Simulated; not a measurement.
# Co4Cl4C2, a composed functional: a self-consistent calculation at fixed positions

Program: an electronic-structure code (development build), plane waves with its own PAW datasets. The cell is a known structure type with other elements put in, at an estimated volume. It was generated, and needn't be a real material.

## Input

Lengths are in Å, energies in eV and positions fractional. Keys for the starting density, mixing and convergence are left out.

```yaml
crystal:
  lattice:
    - [-3.68096112, 4.72959385, 0.0]
    - [3.68096112, 0.0, 4.78040433]
    - [3.68096112, 4.72959385, 0.0]
  atoms:
    - { symbol: Co, position: [0.5, 0.0, 0.5] }
    - { symbol: Co, position: [0.5, 0.0, 0.0] }
    - { symbol: Co, position: [0.0, 0.5, 0.5] }
    - { symbol: Co, position: [0.5, 0.5, 0.5] }
    - { symbol: Cl, position: [0.32431, 0.64862, 0.92569] }
    - { symbol: Cl, position: [0.92569, 0.85138, 0.32431] }
    - { symbol: Cl, position: [0.67569, 0.35138, 0.07431] }
    - { symbol: Cl, position: [0.07431, 0.14862, 0.67569] }
    - { symbol: C, position: [0.625, 0.25, 0.625] }
    - { symbol: C, position: [0.375, 0.75, 0.375] }
kpoints:
  mp_grid: { grid: [4, 4, 4], shift: [0.5, 0.5, 0.5] }
magnetization:
  spin_polarized: false
scf:
  occupations: { method: fermi_dirac }
  lower_state_search: "off"
hamiltonian:
  pseudopotentials: { kind: paw }
  xc: { exchange: { b88: 0.87, slater: 0.13 }, correlation: lda }
basis:
  ecutwfc: 420
```

## Result

- Free energy: -25482.4635 eV per cell, -2548.2464 eV per atom (its zero depends on the PAW datasets)
- Energy extrapolated to zero smearing: -25482.2094 eV per cell
- Valence electrons: 104
- k-points at the start of the run: 15
- Spin: not polarised

Electrons near each atom are the smooth valence density's integral over a sphere (radii in Å: Co 1.39, Cl 1.28, C 1.06). The spheres may overlap, only waves up to 11 Å⁻¹ are summed, and the values aren't ionic charges.

| Atom | Electrons |
|---|---|
| Co 1 | 17.02 |
| Co 2 | 17.02 |
| Co 3 | 17.02 |
| Co 4 | 17.02 |
| Cl 5 | 6.27 |
| Cl 6 | 6.27 |
| Cl 7 | 6.27 |
| Cl 8 | 6.27 |
| C 9 | 3.84 |
| C 10 | 3.84 |

Long-wave Fourier components of the smooth valence density, as its integral over the cell times exp(-iG·r), in electrons:

| h k l | d, Å | Re | Im |
|---|---|---|---|
| 0 0 1 | 4.965 | -29.8 | 0.00 |
| 0 1 1 | 4.965 | 29.8 | 0.00 |
| 1 0 0 | 4.965 | -29.8 | 0.00 |
| 1 -1 0 | 4.965 | -29.8 | 0.00 |
| 1 -1 1 | 3.362 | -7.68 | 0.00 |
| 1 1 1 | 3.362 | 7.68 | 0.00 |
| 1 0 -1 | 2.917 | -6.21 | 0.00 |
| 1 -2 -1 | 2.917 | 6.21 | 0.00 |
| 0 1 2 | 2.905 | -17.9 | 0.00 |
| 2 -1 0 | 2.905 | 17.9 | 0.00 |
| 0 1 -1 | 2.794 | 13.9 | 0.00 |
| 0 2 1 | 2.794 | -13.9 | 0.00 |
| 1 1 0 | 2.794 | -13.9 | 0.00 |
| 1 -2 0 | 2.794 | -13.9 | 0.00 |

This state isn't known to be the ground state.
